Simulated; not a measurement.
# PtK2Cl6, PBE: a self-consistent calculation at fixed positions

Program: an electronic-structure code (development build), plane waves with its own PAW datasets. The cell matches entry 2105523 of the Crystallography Open Database, at 1.047 times its volume per atom.

## Input

Lengths are in Å, energies in eV and positions fractional. Keys for the starting density, mixing and convergence are left out.

```yaml
crystal:
  lattice:
    - [0.0, 4.95255271, 4.95255271]
    - [4.95255271, 0.0, 4.95255271]
    - [4.95255271, 4.95255271, 0.0]
  atoms:
    - { symbol: Pt, position: [0.0, 0.0, 0.0] }
    - { symbol: K, position: [0.25, 0.25, 0.25] }
    - { symbol: K, position: [0.75, 0.75, 0.75] }
    - { symbol: Cl, position: [0.7632, 0.2368, 0.2368] }
    - { symbol: Cl, position: [0.2368, 0.7632, 0.2368] }
    - { symbol: Cl, position: [0.2368, 0.7632, 0.7632] }
    - { symbol: Cl, position: [0.7632, 0.2368, 0.7632] }
    - { symbol: Cl, position: [0.2368, 0.2368, 0.7632] }
    - { symbol: Cl, position: [0.7632, 0.7632, 0.2368] }
kpoints:
  mp_grid: { grid: [3, 3, 3], shift: [0.0, 0.0, 0.0] }
magnetization:
  spin_polarized: false
scf:
  occupations: { method: fermi_dirac }
hamiltonian:
  pseudopotentials: { kind: paw }
  xc: pbe
basis:
  ecutwfc: 420
```

## Result

- Free energy: -22086.5709 eV per cell, -2454.0634 eV per atom (its zero depends on the PAW datasets)
- Energy extrapolated to zero smearing: -22086.5708 eV per cell
- Valence electrons: 78
- k-points at the start of the run: 4
- Spin: not polarised

Electrons near each atom are the smooth valence density's integral over a sphere (radii in Å: Pt 1.40, K 1.40, Cl 1.28). The spheres may overlap, only waves up to 11 Å⁻¹ are summed, and the values aren't ionic charges.

| Atom | Electrons |
|---|---|
| Pt 1 | 17.11 |
| K 2 | 7.78 |
| K 3 | 7.78 |
| Cl 4 | 6.22 |
| Cl 5 | 6.22 |
| Cl 6 | 6.22 |
| Cl 7 | 6.22 |
| Cl 8 | 6.22 |
| Cl 9 | 6.22 |

Long-wave Fourier components of the smooth valence density, as its integral over the cell times exp(-iG·r), in electrons:

| h k l | d, Å | Re | Im |
|---|---|---|---|
| 0 0 1 | 5.719 | 18.2 | 0.00 |
| 0 1 0 | 5.719 | 18.2 | 0.00 |
| 1 0 0 | 5.719 | 18.2 | 0.00 |
| 1 1 1 | 5.719 | 18.2 | 0.00 |
| 0 1 1 | 4.953 | 11.7 | 0.00 |
| 1 0 1 | 4.953 | 11.7 | 0.00 |
| 1 1 0 | 4.953 | 11.7 | 0.00 |
| 1 2 1 | 3.502 | 15.1 | 0.00 |
| 2 1 1 | 3.502 | 15.1 | 0.00 |
| 0 1 -1 | 3.502 | 15.1 | 0.00 |
| 1 0 -1 | 3.502 | 15.1 | 0.00 |
| 1 1 2 | 3.502 | 15.1 | 0.00 |
| 1 -1 0 | 3.502 | 15.1 | 0.00 |
| 0 1 2 | 2.986 | 10.1 | 0.00 |

This state isn't known to be the ground state.
